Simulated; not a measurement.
# Sc2Au2Si2, PBE: a self-consistent calculation at fixed positions

Program: an electronic-structure code (development build), plane waves with its own PAW datasets. The cell is strained, with displaced atoms. It was generated, and needn't be a real material.

## Input

Lengths are in Å, energies in eV and positions fractional. Keys for the starting density, mixing and convergence are left out.

```yaml
crystal:
  lattice:
    - [4.129792, 0.006328, 0.002291]
    - [-2.059416, 3.562853, 0.003461]
    - [0.0037, 0.008591, 6.732731]
  atoms:
    - { symbol: Sc, position: [0.994661, 0.99739, 0.529344] }
    - { symbol: Au, position: [0.651598, 0.316761, 0.218081] }
    - { symbol: Au, position: [0.718559, 0.34854, 0.802797] }
    - { symbol: Sc, position: [0.959666, 0.995201, 0.976344] }
    - { symbol: Si, position: [0.355254, 0.701378, 0.292289] }
    - { symbol: Si, position: [0.355314, 0.705267, 0.672675] }
kpoints:
  mp_grid: { grid: [5, 5, 3], shift: [0.0, 0.0, 0.5] }
magnetization:
  spin_polarized: false
scf:
  occupations: { method: cold, width: 0.0142 }
  lower_state_search: "off"
hamiltonian:
  pseudopotentials: { kind: paw }
  xc: pbe
basis:
  ecutwfc: 420
```

## Result

- Free energy: -31844.7167 eV per cell, -5307.4528 eV per atom (its zero depends on the PAW datasets)
- Energy extrapolated to zero smearing: -31844.7167 eV per cell
- Valence electrons: 68
- k-points at the start of the run: 38
- Spin: not polarised

Electrons near each atom are the smooth valence density's integral over a sphere (radii in Å: Sc 1.40, Au 1.40, Si 1.40). The spheres may overlap, only waves up to 11 Å⁻¹ are summed, and the values aren't ionic charges.

| Atom | Electrons |
|---|---|
| Sc 1 | 9.84 |
| Au 2 | 18.23 |
| Au 3 | 18.29 |
| Sc 4 | 9.83 |
| Si 5 | 3.78 |
| Si 6 | 3.80 |

Long-wave Fourier components of the smooth valence density, as the integral over the cell of the density times exp(-iG·r), in electrons:

| h k l | d, Å | Re | Im |
|---|---|---|---|
| 0 0 1 | 6.733 | 6.73 | 2.34 |
| 1 0 0 | 3.579 | 1.88 | 23.5 |
| 1 -1 0 | 3.569 | -3.53 | -16.8 |
| 0 1 0 | 3.566 | 0.38 | -19.6 |
| 0 0 2 | 3.366 | -10.8 | 1.95 |
| 1 0 1 | 3.163 | -3.73 | 15.0 |
| 1 0 -1 | 3.157 | 0.19 | 1.13 |
| 0 1 1 | 3.155 | -4.56 | -5.87 |
| 1 -1 -1 | 3.154 | -1.50 | -4.79 |
| 1 -1 1 | 3.153 | -5.64 | -4.01 |
| 0 1 -1 | 3.148 | -1.48 | -6.70 |
| 1 0 2 | 2.455 | 13.4 | -11.7 |
| 0 1 2 | 2.451 | 19.3 | 11.3 |
| 1 -1 -2 | 2.449 | 18.7 | 15.8 |

This state isn't known to be the ground state.
